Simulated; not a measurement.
# TlAg2I4, a composed functional: a self-consistent calculation at fixed positions

Program: an electronic-structure code (development build), plane waves with its own PAW datasets. The cell is a known structure type with other elements put in, at an estimated volume. It was generated, and needn't be a real material.

## Input

Lengths are in Å, energies in eV and positions fractional. Keys for the starting density, mixing and convergence are left out.

```yaml
crystal:
  lattice:
    - [0.0, 6.441343, 0.0]
    - [6.441343, 0.0, 0.0]
    - [3.220671, 3.220671, -6.440833]
  atoms:
    - { symbol: Tl, position: [0.0, 0.0, 0.0] }
    - { symbol: Ag, position: [0.5, 0.5, 0.0] }
    - { symbol: I, position: [0.37, 0.39, 0.74] }
    - { symbol: I, position: [0.61, 0.11, 0.26] }
    - { symbol: I, position: [0.89, 0.87, 0.74] }
    - { symbol: I, position: [0.13, 0.63, 0.26] }
    - { symbol: Ag, position: [0.75, 0.25, 0.5] }
kpoints:
  mp_grid: { grid: [3, 3, 3], shift: [0.0, 0.0, 0.5] }
magnetization:
  spin_polarized: false
scf:
  occupations: { method: fermi_dirac }
  lower_state_search: "off"
hamiltonian:
  pseudopotentials: { kind: paw }
  xc:
    exchange: { pbe: { weight: 1.0, kappa: 0.801, mu: 0.2049 } }
    correlation: pbesol
basis:
  ecutwfc: 420
```

## Result

- Free energy: -56651.9964 eV per cell, -8093.1423 eV per atom (its zero depends on the PAW datasets)
- Energy extrapolated to zero smearing: -56651.9440 eV per cell
- Valence electrons: 119
- k-points at the start of the run: 6
- Spin: not polarised

Electrons near each atom are the smooth valence density's integral over a sphere (radii in Å: Tl 1.40, Ag 1.40, I 1.40). The spheres may overlap, only waves up to 11 Å⁻¹ are summed, and the values aren't ionic charges.

| Atom | Electrons |
|---|---|
| Tl 1 | 11.37 |
| Ag 2 | 17.99 |
| I 3 | 15.12 |
| I 4 | 15.12 |
| I 5 | 15.12 |
| I 6 | 15.12 |
| Ag 7 | 17.99 |

Long-wave Fourier components of the smooth valence density, as its integral over the cell times exp(-iG·r), in electrons:

| h k l | d, Å | Re | Im |
|---|---|---|---|
| 0 0 1 | 6.441 | 7.25 | 0.00 |
| 0 1 0 | 5.761 | -6.19 | -14.1 |
| 0 1 1 | 5.761 | -6.19 | 14.1 |
| 1 0 0 | 5.761 | -6.19 | 14.1 |
| 1 0 1 | 5.761 | -6.19 | -14.1 |
| 1 1 1 | 4.555 | 9.25 | 0.00 |
| 1 -1 0 | 4.555 | 9.25 | 0.00 |
| 1 1 0 | 3.719 | 37.2 | 47.2 |
| 1 -1 -1 | 3.719 | 37.2 | -47.2 |
| 1 1 2 | 3.719 | 37.2 | -47.2 |
| 1 -1 1 | 3.719 | 37.2 | 47.2 |
| 1 0 -1 | 3.573 | -6.00 | -15.9 |
| 0 1 2 | 3.573 | -6.00 | -15.9 |
| 0 1 -1 | 3.573 | -6.00 | 15.9 |

This state isn't known to be the ground state.
